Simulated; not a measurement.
# CoRe, HSE06: a self-consistent calculation at fixed positions

Program: an electronic-structure code (development build), plane waves with its own PAW datasets. The cell is a known structure type with other elements put in, at an estimated volume. It was generated, and needn't be a real material.

## Input

Lengths are in Å, energies in eV and positions fractional. Keys for the starting density, mixing and convergence are left out.

```yaml
crystal:
  lattice:
    - [2.935676, 0.0, 0.0]
    - [0.0, 2.935676, 0.0]
    - [0.0, 0.0, 2.935676]
  atoms:
    - { symbol: Co, position: [0.0, 0.0, 0.0] }
    - { symbol: Re, position: [0.5, 0.5, 0.5] }
kpoints:
  mp_grid: { grid: [4, 4, 4], shift: [0, 0, 0] }
magnetization:
  spin_polarized: false
scf:
  occupations: { method: fermi_dirac, width: 0.0425 }
hamiltonian:
  pseudopotentials: { kind: paw }
  xc: hse06
basis:
  ecutwfc: 420
```

## Result

The hybrid ran on the mesh above. Its free energy and density were then corrected to a 6×6×6 mesh, by adding the change that a PBE run showed between the two meshes.

- Free energy: -15991.5070 eV per cell, -7995.7535 eV per atom (its zero depends on the PAW datasets)
- Valence electrons: 32
- k-points at the start of the run: 10
- Spin: not polarised

Electrons near each atom are the smooth valence density's integral over a sphere (radii in Å: Co 1.39, Re 1.40). The spheres may overlap, only waves up to 11 Å⁻¹ are summed, and the values aren't ionic charges.

| Atom | Electrons |
|---|---|
| Co 1 | 17.42 |
| Re 2 | 13.92 |

Long-wave Fourier components of the smooth valence density, as its integral over the cell times exp(-iG·r), in electrons:

| h k l | d, Å | Re | Im |
|---|---|---|---|
| 0 0 1 | 2.936 | 4.55 | 0.00 |
| 0 1 0 | 2.936 | 4.55 | 0.00 |
| 1 0 0 | 2.936 | 4.55 | 0.00 |
| 0 1 1 | 2.076 | 14.7 | 0.00 |
| 0 1 -1 | 2.076 | 14.7 | 0.00 |
| 1 0 1 | 2.076 | 14.7 | 0.00 |
| 1 0 -1 | 2.076 | 14.7 | 0.00 |
| 1 1 0 | 2.076 | 14.7 | 0.00 |
| 1 -1 0 | 2.076 | 14.7 | 0.00 |
| 1 1 1 | 1.695 | 4.95 | 0.00 |
| 1 1 -1 | 1.695 | 4.95 | 0.00 |
| 1 -1 1 | 1.695 | 4.95 | 0.00 |
| 1 -1 -1 | 1.695 | 4.95 | 0.00 |
| 0 0 2 | 1.468 | 9.01 | 0.00 |

A later search on this cell and these settings reached a state 3.2 meV per atom lower, so the state above isn't the ground state.
